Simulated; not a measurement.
# Cs3CeF6, PBE: a self-consistent calculation at fixed positions

Program: an electronic-structure code (development build), plane waves with its own PAW datasets. The cell is strained, with displaced atoms. It was generated, and needn't be a real material.

## Input

Lengths are in Å, energies in eV and positions fractional. Keys for the starting density, mixing and convergence are left out.

```yaml
crystal:
  lattice:
    - [-0.168188, 5.145051, 5.12741]
    - [5.023292, -0.117995, 5.077217]
    - [4.918059, 4.989626, -0.012763]
  atoms:
    - { symbol: Cs, position: [0.502616, 0.499644, 0.49745] }
    - { symbol: Cs, position: [0.250149, 0.244911, 0.255654] }
    - { symbol: Cs, position: [0.739996, 0.753193, 0.757673] }
    - { symbol: Ce, position: [0.007637, 0.010639, 0.986995] }
    - { symbol: F, position: [0.778154, 0.18662, 0.234683] }
    - { symbol: F, position: [0.217267, 0.794431, 0.1965] }
    - { symbol: F, position: [0.211569, 0.796457, 0.789864] }
    - { symbol: F, position: [0.808503, 0.198273, 0.791486] }
    - { symbol: F, position: [0.19441, 0.214408, 0.805967] }
    - { symbol: F, position: [0.794371, 0.798188, 0.2024] }
kpoints:
  mp_grid: { grid: [3, 3, 3], shift: [0.5, 0.5, 0.5] }
magnetization:
  spin_polarized: false
scf:
  occupations: { method: fermi_dirac }
  lower_state_search: "off"
hamiltonian:
  pseudopotentials: { kind: paw }
  xc: pbe
basis:
  ecutwfc: 420
```

## Result

- Free energy: -28451.4402 eV per cell, -2845.1440 eV per atom (its zero depends on the PAW datasets)
- Energy extrapolated to zero smearing: -28451.3261 eV per cell
- Valence electrons: 81
- k-points at the start of the run: 14
- Spin: not polarised

Electrons near each atom are the smooth valence density's integral over a sphere (radii in Å: Cs 1.40, Ce 1.40, F 0.96). The spheres may overlap, only waves up to 11 Å⁻¹ are summed, and the values aren't ionic charges.

| Atom | Electrons |
|---|---|
| Cs 1 | 6.70 |
| Cs 2 | 6.67 |
| Cs 3 | 6.67 |
| Ce 4 | 10.02 |
| F 5 | 6.71 |
| F 6 | 6.71 |
| F 7 | 6.74 |
| F 8 | 6.76 |
| F 9 | 6.77 |
| F 10 | 6.71 |

Long-wave Fourier components of the smooth valence density, as its integral over the cell times exp(-iG·r), in electrons:

| h k l | d, Å | Re | Im |
|---|---|---|---|
| 1 0 0 | 6.028 | 12.8 | -0.37 |
| 0 1 0 | 5.950 | 14.8 | -0.34 |
| 0 0 1 | 5.788 | 13.0 | 0.37 |
| 1 1 1 | 5.768 | 13.6 | -0.45 |
| 1 0 1 | 5.121 | 17.9 | 0.38 |
| 1 1 0 | 5.108 | 17.6 | -1.02 |
| 0 1 1 | 5.049 | 17.3 | 0.84 |
| 1 -1 0 | 3.696 | 10.6 | 2.43 |
| 2 1 1 | 3.629 | 10.1 | 1.14 |
| 1 0 -1 | 3.613 | 9.43 | -3.56 |
| 0 1 -1 | 3.604 | 10.0 | 1.31 |
| 1 2 1 | 3.570 | 10.1 | -0.39 |
| 1 1 2 | 3.503 | 8.93 | -0.16 |
| 2 0 1 | 3.139 | -0.39 | 1.23 |

This state isn't known to be the ground state.
